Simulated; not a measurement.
# Pt3BPr, PBE +U: a self-consistent calculation at fixed positions

Program: an electronic-structure code (development build), plane waves with its own PAW datasets. The cell is a slab in vacuum. It was generated, and needn't be a real material.

## Input

Lengths are in Å, energies in eV and positions fractional. Keys for the starting density, mixing and convergence are left out.

```yaml
crystal:
  lattice:
    - [6.578447, 0.0, 0.0]
    - [0.0214, 4.095301, 0.0]
    - [0.0, 0.0, 12.461786]
  atoms:
    - { symbol: Pt, position: [0.826956, 0.005796, 0.208917] }
    - { symbol: Pt, position: [0.576868, 0.505452, 0.073362] }
    - { symbol: B, position: [0.888581, 0.542104, 0.158169] }
    - { symbol: Pr, position: [0.312898, 0.971225, 0.215606] }
    - { symbol: Pt, position: [0.204645, 0.471888, 0.055061] }
kpoints:
  mp_grid: { grid: [3, 5, 1], shift: [0.0, 0.0, 0.0] }
magnetization:
  spin_polarized: false
scf:
  occupations: { method: fermi_dirac }
hamiltonian:
  pseudopotentials: { kind: paw }
  xc: pbe
  hubbard:
    projectors: all-electron-ortho-atomic
    sites: [{ species: Pr, l: f, u_eff: 4.55 }]
basis:
  ecutwfc: 420
```

## Result

- Free energy: -44655.2174 eV per cell, -8931.0435 eV per atom (its zero depends on the PAW datasets)
- Energy extrapolated to zero smearing: -44655.1819 eV per cell
- Valence electrons: 70
- k-points at the start of the run: 8
- Spin: not polarised

Electrons near each atom are the smooth valence density's integral over a sphere (radii in Å: Pt 1.40, B 1.15, Pr 1.40). The spheres may overlap, only waves up to 11 Å⁻¹ are summed, and the values aren't ionic charges.

| Atom | Electrons |
|---|---|
| Pt 1 | 16.90 |
| Pt 2 | 16.85 |
| B 3 | 2.61 |
| Pr 4 | 10.29 |
| Pt 5 | 16.89 |

Eigenvalues of the Hubbard occupation matrices (for one spin):

- Pr 4 4f: 0.01 0.01 0.01 0.01 0.02 0.02 0.99

Long-wave Fourier components of the smooth valence density, as its integral over the cell times exp(-iG·r), in electrons:

| h k l | d, Å | Re | Im |
|---|---|---|---|
| 0 0 1 | 12.462 | 40.8 | -44.8 |
| 1 0 0 | 6.578 | -4.23 | -1.50 |
| 0 0 2 | 6.231 | -2.29 | -37.4 |
| 1 0 1 | 5.817 | -2.35 | -5.64 |
| 1 0 -1 | 5.817 | -10.4 | -5.06 |
| 1 0 2 | 4.524 | -7.70 | -6.60 |
| 1 0 -2 | 4.524 | -8.43 | -15.3 |
| 0 0 3 | 4.154 | -7.10 | -9.53 |
| 0 1 0 | 4.095 | -7.36 | -0.43 |
| 0 1 1 | 3.891 | -19.1 | -9.49 |
| 0 1 -1 | 3.891 | -20.6 | 6.85 |
| 1 0 3 | 3.512 | -11.0 | 0.11 |
| 1 0 -3 | 3.512 | 3.55 | -19.1 |
| 1 1 0 | 3.485 | 8.47 | 8.43 |

This state isn't known to be the ground state.
